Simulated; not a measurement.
# Mg3Ga3La3, PBE0: a self-consistent calculation at fixed positions

Program: an electronic-structure code (development build), plane waves with its own PAW datasets. The cell is a known structure type with other elements put in, at an estimated volume. It was generated, and needn't be a real material.

## Input

Lengths are in Å, energies in eV and positions fractional. Keys for the starting density, mixing and convergence are left out.

```yaml
crystal:
  lattice:
    - [3.727629, 6.45644, 0.0]
    - [-3.727629, 6.45644, 0.0]
    - [0.0, 0.0, 4.523086]
  atoms:
    - { symbol: Mg, position: [0.2444, 0.7556, 0.5] }
    - { symbol: Mg, position: [0.7556, 0.0, 0.5] }
    - { symbol: Mg, position: [0.0, 0.2444, 0.5] }
    - { symbol: Ga, position: [0.0, 0.0, 0.0] }
    - { symbol: Ga, position: [0.3333, 0.3334, 0.5] }
    - { symbol: Ga, position: [0.6667, 0.6666, 0.5] }
    - { symbol: La, position: [0.57582, 0.42418, 0.0] }
    - { symbol: La, position: [0.42418, 0.0, 0.0] }
    - { symbol: La, position: [0.0, 0.57582, 0.0] }
kpoints:
  mp_grid: { grid: [2, 2, 2], shift: [0, 0, 0] }
magnetization:
  spin_polarized: false
scf:
  occupations: { method: fermi_dirac }
hamiltonian:
  pseudopotentials: { kind: paw }
  xc: pbe0
basis:
  ecutwfc: 420
```

## Result

The hybrid ran on the mesh above. Its free energy and density were then corrected to a 3×3×4 mesh, by adding the change that a PBE run showed between the two meshes.

- Free energy: -35888.0248 eV per cell, -3987.5583 eV per atom (its zero depends on the PAW datasets)
- Valence electrons: 102
- k-points at the start of the run: 6
- Spin: not polarised

Electrons near each atom are the smooth valence density's integral over a sphere (radii in Å: Mg 1.40, Ga 1.40, La 1.40). The spheres may overlap, only waves up to 11 Å⁻¹ are summed, and the values aren't ionic charges.

| Atom | Electrons |
|---|---|
| Mg 1 | 8.96 |
| Mg 2 | 8.97 |
| Mg 3 | 8.96 |
| Ga 4 | 12.06 |
| Ga 5 | 12.13 |
| Ga 6 | 12.13 |
| La 7 | 8.22 |
| La 8 | 8.22 |
| La 9 | 8.22 |

Long-wave Fourier components of the smooth valence density, as its integral over the cell times exp(-iG·r), in electrons:

| h k l | d, Å | Re | Im |
|---|---|---|---|
| 0 1 0 | 6.456 | 2.94 | 0.00 |
| 1 1 0 | 6.456 | 2.97 | 0.02 |
| 1 0 0 | 6.456 | 2.97 | 0.02 |
| 0 0 1 | 4.523 | -15.8 | 0.00 |
| 1 -1 0 | 3.728 | 17.0 | 5.58 |
| 1 2 0 | 3.728 | 17.0 | 5.58 |
| 2 1 0 | 3.728 | 17.0 | -5.60 |
| 0 1 1 | 3.704 | 7.83 | 0.00 |
| 0 1 -1 | 3.704 | 7.83 | 0.00 |
| 1 0 1 | 3.704 | 7.85 | -0.02 |
| 1 0 -1 | 3.704 | 7.85 | -0.02 |
| 1 1 1 | 3.704 | 7.85 | -0.02 |
| 1 1 -1 | 3.704 | 7.85 | -0.02 |
| 0 2 0 | 3.228 | 2.23 | 0.00 |

This state isn't known to be the ground state.
